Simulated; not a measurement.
# Ge2Pd2Lu, LDA with spin-orbit coupling: a self-consistent calculation at fixed positions

Program: an electronic-structure code (development build), plane waves with its own PAW datasets. The cell is a known structure type with other elements put in, then strained and with its atoms displaced. It was generated, and needn't be a real material.

## Input

Lengths are in Å, energies in eV and positions fractional. Keys for the starting density, mixing and convergence are left out.

```yaml
crystal:
  lattice:
    - [0.027466, 4.059546, 0.041844]
    - [4.0892, 0.027466, 0.036937]
    - [2.013426, 1.992634, -5.04075]
  atoms:
    - { symbol: Ge, position: [0.360534, 0.367459, 0.262593] }
    - { symbol: Ge, position: [0.656857, 0.608583, 0.767307] }
    - { symbol: Pd, position: [0.760683, 0.275052, 0.496402], spin: 1, spin_axis: [0.34821, 0.34462, -0.87177] }
    - { symbol: Pd, position: [0.27071, 0.726516, 0.491769], spin: 1, spin_axis: [0.34821, 0.34462, -0.87177] }
    - { symbol: Lu, position: [0.001859, 0.977154, 0.001442] }
kpoints:
  mp_grid: { grid: [5, 5, 4], shift: [0.0, 0.0, 0.5] }
magnetization:
  noncollinear: true
  spin_orbit: true
scf:
  occupations: { method: fermi_dirac }
hamiltonian:
  pseudopotentials: { kind: paw_fr }
  xc: lda
basis:
  ecutwfc: 420
```

## Result

- Free energy: -36637.4636 eV per cell, -7327.4927 eV per atom (its zero depends on the PAW datasets)
- Energy extrapolated to zero smearing: -36637.4227 eV per cell
- Valence electrons: 89
- k-points at the start of the run: 100
- Spin: spinor wavefunctions, with every site's spin moment under 0.01 μB

Electrons near each atom are the smooth valence density's integral over a sphere (radii in Å: Ge 1.40, Pd 1.40, Lu 1.40). The spheres may overlap, only waves up to 11 Å⁻¹ are summed, and the values aren't ionic charges.

| Atom | Electrons |
|---|---|
| Ge 1 | 13.67 |
| Ge 2 | 13.41 |
| Pd 3 | 17.71 |
| Pd 4 | 17.73 |
| Lu 5 | 22.85 |

Long-wave Fourier components of the smooth valence density, as its integral over the cell times exp(-iG·r), in electrons:

| h k l | d, Å | Re | Im |
|---|---|---|---|
| 0 0 1 | 5.079 | -8.84 | -1.37 |
| 0 1 0 | 3.816 | -0.84 | 1.62 |
| 1 0 0 | 3.795 | 5.46 | 0.59 |
| 0 1 1 | 3.770 | 8.43 | 3.01 |
| 1 0 1 | 3.743 | 2.25 | 2.18 |
| 1 1 1 | 2.900 | 13.0 | 2.17 |
| 1 -1 0 | 2.861 | 12.9 | -2.91 |
| 0 1 -1 | 2.631 | 30.3 | 4.31 |
| 1 0 -1 | 2.626 | 30.8 | 0.39 |
| 0 1 2 | 2.585 | 24.1 | 0.29 |
| 1 0 2 | 2.575 | 25.2 | -2.88 |
| 1 1 0 | 2.548 | 33.0 | -0.07 |
| 0 0 2 | 2.539 | 18.1 | 4.51 |
| 1 -1 -1 | 2.495 | 31.3 | -4.63 |

This state isn't known to be the ground state.
